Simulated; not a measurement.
# F6I2In4, PBE: a self-consistent calculation at fixed positions

Program: an electronic-structure code (development build), plane waves with its own PAW datasets. The cell is a known structure type with other elements put in, then strained and with its atoms displaced. It was generated, and needn't be a real material.

## Input

Lengths are in Å, energies in eV and positions fractional. Keys for the starting density, mixing and convergence are left out.

```yaml
crystal:
  lattice:
    - [0.127745, 4.302154, 0.057885]
    - [6.730383, -1.953775, 0.112411]
    - [-0.195563, -0.123688, -9.133504]
  atoms:
    - { symbol: F, position: [0.210601, 0.436961, 0.457775] }
    - { symbol: F, position: [0.790695, 0.587483, 0.963037] }
    - { symbol: F, position: [0.200638, 0.431603, 0.044822] }
    - { symbol: F, position: [0.788784, 0.610849, 0.5456] }
    - { symbol: I, position: [0.012307, 0.045279, 0.753967] }
    - { symbol: I, position: [0.990925, 0.98528, 0.250323] }
    - { symbol: F, position: [0.279524, 0.578047, 0.747238] }
    - { symbol: F, position: [0.682866, 0.413521, 0.240923] }
    - { symbol: In, position: [0.342781, 0.70792, 0.572121] }
    - { symbol: In, position: [0.649328, 0.28398, 0.063445] }
    - { symbol: In, position: [0.369417, 0.726409, 0.931913] }
    - { symbol: In, position: [0.627791, 0.272994, 0.446398] }
kpoints:
  mp_grid: { grid: [4, 3, 2], shift: [0.5, 0.5, 0.5] }
magnetization:
  spin_polarized: false
scf:
  occupations: { method: fermi_dirac }
  lower_state_search: "off"
hamiltonian:
  pseudopotentials: { kind: paw }
  xc: pbe
basis:
  ecutwfc: 420
```

## Result

- Free energy: -42267.7545 eV per cell, -3522.3129 eV per atom (its zero depends on the PAW datasets)
- Energy extrapolated to zero smearing: -42267.6504 eV per cell
- Valence electrons: 128
- k-points at the start of the run: 12
- Spin: not polarised

Electrons near each atom are the smooth valence density's integral over a sphere (radii in Å: F 0.96, I 1.40, In 1.40). The spheres may overlap, only waves up to 11 Å⁻¹ are summed, and the values aren't ionic charges.

| Atom | Electrons |
|---|---|
| F 1 | 6.70 |
| F 2 | 6.67 |
| F 3 | 6.67 |
| F 4 | 6.68 |
| I 5 | 15.00 |
| I 6 | 15.03 |
| F 7 | 6.85 |
| F 8 | 6.82 |
| In 9 | 11.67 |
| In 10 | 11.62 |
| In 11 | 11.44 |
| In 12 | 11.27 |

Long-wave Fourier components of the smooth valence density, as its integral over the cell times exp(-iG·r), in electrons:

| h k l | d, Å | Re | Im |
|---|---|---|---|
| 0 0 1 | 9.125 | 0.58 | 1.38 |
| 0 1 0 | 6.781 | -13.8 | -0.92 |
| 0 1 -1 | 5.553 | 20.8 | 0.13 |
| 0 1 1 | 5.339 | -20.6 | -1.05 |
| 0 0 2 | 4.563 | 9.77 | -2.19 |
| 1 0 0 | 4.165 | 4.50 | -0.92 |
| 1 -1 0 | 4.029 | 4.55 | 2.53 |
| 0 1 -2 | 3.860 | -35.6 | -0.58 |
| 1 0 -1 | 3.843 | -17.3 | 1.27 |
| 1 0 1 | 3.737 | 17.9 | 2.44 |
| 0 1 2 | 3.716 | -35.1 | 5.56 |
| 1 -1 -1 | 3.701 | 18.0 | 1.50 |
| 1 -1 1 | 3.670 | -19.5 | -1.34 |
| 0 2 0 | 3.390 | 7.46 | -6.81 |

This state isn't known to be the ground state.
